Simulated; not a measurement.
# Lu2P2H4As4, PBE: a self-consistent calculation at fixed positions

Program: an electronic-structure code (development build), plane waves with its own PAW datasets. The cell is disordered. It was generated, and needn't be a real material.

## Input

Lengths are in Å, energies in eV and positions fractional. Keys for the starting density, mixing and convergence are left out.

```yaml
crystal:
  lattice:
    - [6.688938, 0.007556, -0.604343]
    - [-0.603503, 5.81251, -1.318801]
    - [-0.785854, 0.452371, 6.933793]
  atoms:
    - { symbol: Lu, position: [0.898274, 0.517655, 0.181981] }
    - { symbol: Lu, position: [0.723852, 0.687711, 0.664463] }
    - { symbol: P, position: [0.552345, 0.120869, 0.894673] }
    - { symbol: P, position: [0.50429, 0.107508, 0.443656] }
    - { symbol: H, position: [0.260764, 0.266317, 0.264242] }
    - { symbol: H, position: [0.184766, 0.827463, 0.956213] }
    - { symbol: H, position: [0.242654, 0.902236, 0.200239] }
    - { symbol: H, position: [0.677988, 0.069342, 0.204872] }
    - { symbol: As, position: [0.218093, 0.644613, 0.644623] }
    - { symbol: As, position: [0.970882, 0.226517, 0.764979] }
    - { symbol: As, position: [0.028411, 0.059211, 0.382893] }
    - { symbol: As, position: [0.344342, 0.482356, 0.023099] }
kpoints:
  mp_grid: { grid: [3, 3, 3], shift: [0.0, 0.0, 0.0] }
magnetization:
  spin_polarized: false
scf:
  occupations: { method: fermi_dirac }
  lower_state_search: "off"
hamiltonian:
  pseudopotentials: { kind: paw }
  xc: pbe
basis:
  ecutwfc: 420
```

## Result

- Free energy: -50455.9620 eV per cell, -4204.6635 eV per atom (its zero depends on the PAW datasets)
- Energy extrapolated to zero smearing: -50455.8401 eV per cell
- Valence electrons: 124
- k-points at the start of the run: 14
- Spin: not polarised

Electrons near each atom are the smooth valence density's integral over a sphere (radii in Å: Lu 1.40, P 1.39, H 0.66, As 1.40). The spheres may overlap, only waves up to 11 Å⁻¹ are summed, and the values aren't ionic charges.

| Atom | Electrons |
|---|---|
| Lu 1 | 22.54 |
| Lu 2 | 22.52 |
| P 3 | 3.95 |
| P 4 | 3.88 |
| H 5 | 0.49 |
| H 6 | 0.47 |
| H 7 | 0.48 |
| H 8 | 0.49 |
| As 9 | 13.61 |
| As 10 | 13.64 |
| As 11 | 13.64 |
| As 12 | 13.59 |

Long-wave Fourier components of the smooth valence density, as its integral over the cell times exp(-iG·r), in electrons:

| h k l | d, Å | Re | Im |
|---|---|---|---|
| 0 0 1 | 6.757 | -5.22 | 10.8 |
| 1 0 0 | 6.538 | 28.3 | 10.6 |
| 0 1 0 | 5.891 | -29.6 | 8.78 |
| 1 0 -1 | 5.304 | -3.75 | 5.51 |
| 0 1 -1 | 4.852 | -6.90 | -14.3 |
| 1 -1 0 | 4.642 | 7.23 | 6.98 |
| 1 0 1 | 4.262 | -9.70 | -16.9 |
| 1 1 0 | 4.152 | -9.80 | -13.7 |
| 0 1 1 | 4.118 | -31.8 | -11.5 |
| 1 1 -1 | 4.019 | -3.61 | 5.74 |
| 1 -1 -1 | 3.869 | 9.76 | -9.27 |
| 1 -1 1 | 3.785 | -31.4 | 12.7 |
| 0 0 2 | 3.379 | -21.5 | -27.2 |
| 1 0 -2 | 3.306 | -37.2 | -23.8 |

This state isn't known to be the ground state.
